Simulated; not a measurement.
# Cl2Ba2H2, r2SCAN: a self-consistent calculation at fixed positions

Program: an electronic-structure code (development build), plane waves with its own PAW datasets. The cell matches entry 1534955 of the Crystallography Open Database, at 1.000 times its volume per atom.

## Input

Lengths are in Å, energies in eV and positions fractional. Keys for the starting density, mixing and convergence are left out.

```yaml
crystal:
  lattice:
    - [4.394316, 0.0, 0.0]
    - [0.0, 4.394316, 0.0]
    - [0.0, 0.0, 7.238521]
  atoms:
    - { symbol: Cl, position: [0.25, 0.25, 0.6526] }
    - { symbol: Cl, position: [0.75, 0.75, 0.3474] }
    - { symbol: Ba, position: [0.25, 0.25, 0.2091] }
    - { symbol: Ba, position: [0.75, 0.75, 0.7909] }
    - { symbol: H, position: [0.75, 0.25, 0.0] }
    - { symbol: H, position: [0.25, 0.75, 0.0] }
kpoints:
  mp_grid: { grid: [4, 4, 3], shift: [0.5, 0.5, 0.5] }
magnetization:
  spin_polarized: false
scf:
  occupations: { method: gaussian, width: 0.2214 }
  lower_state_search: "off"
hamiltonian:
  pseudopotentials: { kind: paw }
  xc: r2scan
basis:
  ecutwfc: 500
```

## Result

- Free energy: -14138.9986 eV per cell, -2356.4998 eV per atom (its zero depends on the PAW datasets)
- Energy extrapolated to zero smearing: -14138.9986 eV per cell
- Valence electrons: 36
- k-points at the start of the run: 6
- Spin: not polarised

Electrons near each atom are the smooth valence density's integral over a sphere (radii in Å: Cl 1.28, Ba 1.40, H 0.66). The spheres may overlap, only waves up to 11 Å⁻¹ are summed, and the values aren't ionic charges.

| Atom | Electrons |
|---|---|
| Cl 1 | 6.25 |
| Cl 2 | 6.25 |
| Ba 3 | 7.33 |
| Ba 4 | 7.33 |
| H 5 | 0.66 |
| H 6 | 0.66 |

Long-wave Fourier components of the smooth valence density, as its integral over the cell times exp(-iG·r), in electrons:

| h k l | d, Å | Re | Im |
|---|---|---|---|
| 0 0 1 | 7.239 | -1.07 | 0.00 |
| 0 1 1 | 3.756 | -1.77 | 0.00 |
| 0 1 -1 | 3.756 | 1.77 | 0.00 |
| 1 0 1 | 3.756 | -1.77 | 0.00 |
| 1 0 -1 | 3.756 | 1.77 | 0.00 |
| 0 0 2 | 3.619 | -9.06 | 0.00 |
| 1 1 0 | 3.107 | -13.0 | 0.00 |
| 1 -1 0 | 3.107 | 13.0 | 0.00 |
| 1 1 1 | 2.855 | 3.86 | 0.00 |
| 1 1 -1 | 2.855 | 3.86 | 0.00 |
| 1 -1 1 | 2.855 | -3.86 | 0.00 |
| 1 -1 -1 | 2.855 | -3.86 | 0.00 |
| 0 1 2 | 2.794 | -8.88 | 0.00 |
| 0 1 -2 | 2.794 | 8.88 | 0.00 |

This state isn't known to be the ground state.
